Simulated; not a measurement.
# Mn2S4K4, PBEsol: a self-consistent calculation at fixed positions

Program: an electronic-structure code (development build), plane waves with its own PAW datasets. The cell is strained, with displaced atoms. It was generated, and needn't be a real material.

## Input

Lengths are in Å, energies in eV and positions fractional. Keys for the starting density, mixing and convergence are left out.

```yaml
crystal:
  lattice:
    - [-0.100814, -0.187691, 6.074387]
    - [6.93652, 0.026687, -0.1131]
    - [3.542991, 6.581666, -3.285657]
  atoms:
    - { symbol: Mn, position: [0.235484, 0.019442, 0.976246] }
    - { symbol: Mn, position: [0.743064, 0.01859, 0.993155] }
    - { symbol: S, position: [0.910953, 0.30341, 0.791027] }
    - { symbol: S, position: [0.123414, 0.701157, 0.22766] }
    - { symbol: S, position: [0.59121, 0.107441, 0.210414] }
    - { symbol: S, position: [0.426036, 0.875323, 0.814096] }
    - { symbol: K, position: [0.181103, 0.175083, 0.315986] }
    - { symbol: K, position: [0.839315, 0.807489, 0.707873] }
    - { symbol: K, position: [0.356172, 0.510526, 0.693633] }
    - { symbol: K, position: [0.626283, 0.526637, 0.271406] }
kpoints:
  mp_grid: { grid: [4, 3, 3], shift: [0.0, 0.5, 0.0] }
magnetization:
  spin_polarized: false
scf:
  occupations: { method: gaussian, width: 0.0307 }
  lower_state_search: "off"
hamiltonian:
  pseudopotentials: { kind: paw }
  xc: pbesol
basis:
  ecutwfc: 420
```

## Result

- Free energy: -17346.0847 eV per cell, -1734.6085 eV per atom (its zero depends on the PAW datasets)
- Energy extrapolated to zero smearing: -17346.0806 eV per cell
- Valence electrons: 90
- k-points at the start of the run: 19
- Spin: not polarised

Electrons near each atom are the smooth valence density's integral over a sphere (radii in Å: Mn 1.40, S 1.32, K 1.40). The spheres may overlap, only waves up to 11 Å⁻¹ are summed, and the values aren't ionic charges.

| Atom | Electrons |
|---|---|
| Mn 1 | 14.31 |
| Mn 2 | 14.22 |
| S 3 | 5.30 |
| S 4 | 5.21 |
| S 5 | 5.22 |
| S 6 | 5.28 |
| K 7 | 7.84 |
| K 8 | 7.84 |
| K 9 | 7.86 |
| K 10 | 7.86 |

Long-wave Fourier components of the smooth valence density, as its integral over the cell times exp(-iG·r), in electrons:

| h k l | d, Å | Re | Im |
|---|---|---|---|
| 0 0 1 | 6.465 | 23.9 | 2.14 |
| 0 1 1 | 6.126 | 21.3 | -0.89 |
| 0 1 0 | 6.095 | 22.4 | -0.66 |
| 1 0 -1 | 5.622 | 0.80 | 0.09 |
| 1 0 0 | 5.367 | -2.89 | -1.31 |
| 1 -1 -1 | 4.640 | 3.20 | 0.47 |
| 1 1 0 | 4.492 | 0.85 | -0.77 |
| 1 -1 -2 | 3.863 | -8.11 | 0.78 |
| 1 1 -1 | 3.762 | 4.35 | -0.51 |
| 1 -1 0 | 3.683 | 7.66 | 1.40 |
| 0 1 2 | 3.671 | 33.4 | 2.56 |
| 0 1 -1 | 3.651 | 32.0 | -3.92 |
| 1 1 1 | 3.621 | -2.97 | -1.55 |
| 1 0 -2 | 3.618 | -2.47 | -2.22 |

This state isn't known to be the ground state.
